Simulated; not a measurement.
# Na2Ca4O4, r2SCAN: a self-consistent calculation at fixed positions

Program: an electronic-structure code (development build), plane waves with its own PAW datasets. The cell is a stack of two films. It was generated, and needn't be a real material.

## Input

Lengths are in Å, energies in eV and positions fractional. Keys for the starting density, mixing and convergence are left out.

```yaml
crystal:
  lattice:
    - [3.451973, 0.040002, 0.01247]
    - [-1.467646, -3.287108, -0.007172]
    - [0.060795, 0.010773, 17.382697]
  atoms:
    - { symbol: Na, position: [0.131917, 0.560544, 0.09562] }
    - { symbol: Na, position: [0.637051, 0.04719, 0.284259] }
    - { symbol: Ca, position: [0.59582, 0.653963, 0.507208] }
    - { symbol: Ca, position: [0.266165, 0.970159, 0.657967] }
    - { symbol: Ca, position: [0.919299, 0.308299, 0.812948] }
    - { symbol: Ca, position: [0.568735, 0.606375, 0.957069] }
    - { symbol: O, position: [0.264613, 0.951614, 0.436156] }
    - { symbol: O, position: [0.900546, 0.285932, 0.580178] }
    - { symbol: O, position: [0.603911, 0.641216, 0.736673] }
    - { symbol: O, position: [0.246196, 0.964665, 0.878932] }
kpoints:
  mp_grid: { grid: [6, 6, 1], shift: [0.5, 0.0, 0.5] }
magnetization:
  spin_polarized: false
scf:
  occupations: { method: fermi_dirac, width: 0.0376 }
  lower_state_search: "off"
hamiltonian:
  pseudopotentials: { kind: paw }
  xc: r2scan
basis:
  ecutwfc: 500
```

## Result

- Free energy: -12548.0099 eV per cell, -1254.8010 eV per atom (its zero depends on the PAW datasets)
- Energy extrapolated to zero smearing: -12547.9931 eV per cell
- Valence electrons: 82
- k-points at the start of the run: 18
- Spin: not polarised

Electrons near each atom are the smooth valence density's integral over a sphere (radii in Å: Na 1.40, Ca 1.40, O 0.95). The spheres may overlap, only waves up to 11 Å⁻¹ are summed, and the values aren't ionic charges.

| Atom | Electrons |
|---|---|
| Na 1 | 8.33 |
| Na 2 | 8.14 |
| Ca 3 | 8.56 |
| Ca 4 | 8.52 |
| Ca 5 | 8.61 |
| Ca 6 | 8.49 |
| O 7 | 5.50 |
| O 8 | 5.65 |
| O 9 | 5.65 |
| O 10 | 5.67 |

Long-wave Fourier components of the smooth valence density, as its integral over the cell times exp(-iG·r), in electrons:

| h k l | d, Å | Re | Im |
|---|---|---|---|
| 0 0 1 | 17.382 | -3.50 | 17.2 |
| 0 0 2 | 8.691 | 4.00 | 1.72 |
| 0 0 3 | 5.794 | -3.75 | 2.71 |
| 0 0 4 | 4.346 | 2.03 | -4.79 |
| 0 0 5 | 3.477 | -13.2 | -5.50 |
| 0 1 0 | 3.270 | 1.13 | 6.15 |
| 0 1 -1 | 3.214 | -12.0 | 5.03 |
| 0 1 1 | 3.213 | -10.4 | -1.81 |
| 1 0 0 | 3.136 | -5.61 | -0.80 |
| 1 0 1 | 3.089 | 4.98 | -1.07 |
| 1 0 -1 | 3.083 | 3.29 | -6.34 |
| 0 1 -2 | 3.062 | -11.4 | -0.30 |
| 0 1 2 | 3.059 | -9.07 | 17.6 |
| 1 -1 0 | 2.966 | -8.48 | 3.35 |

This state isn't known to be the ground state.
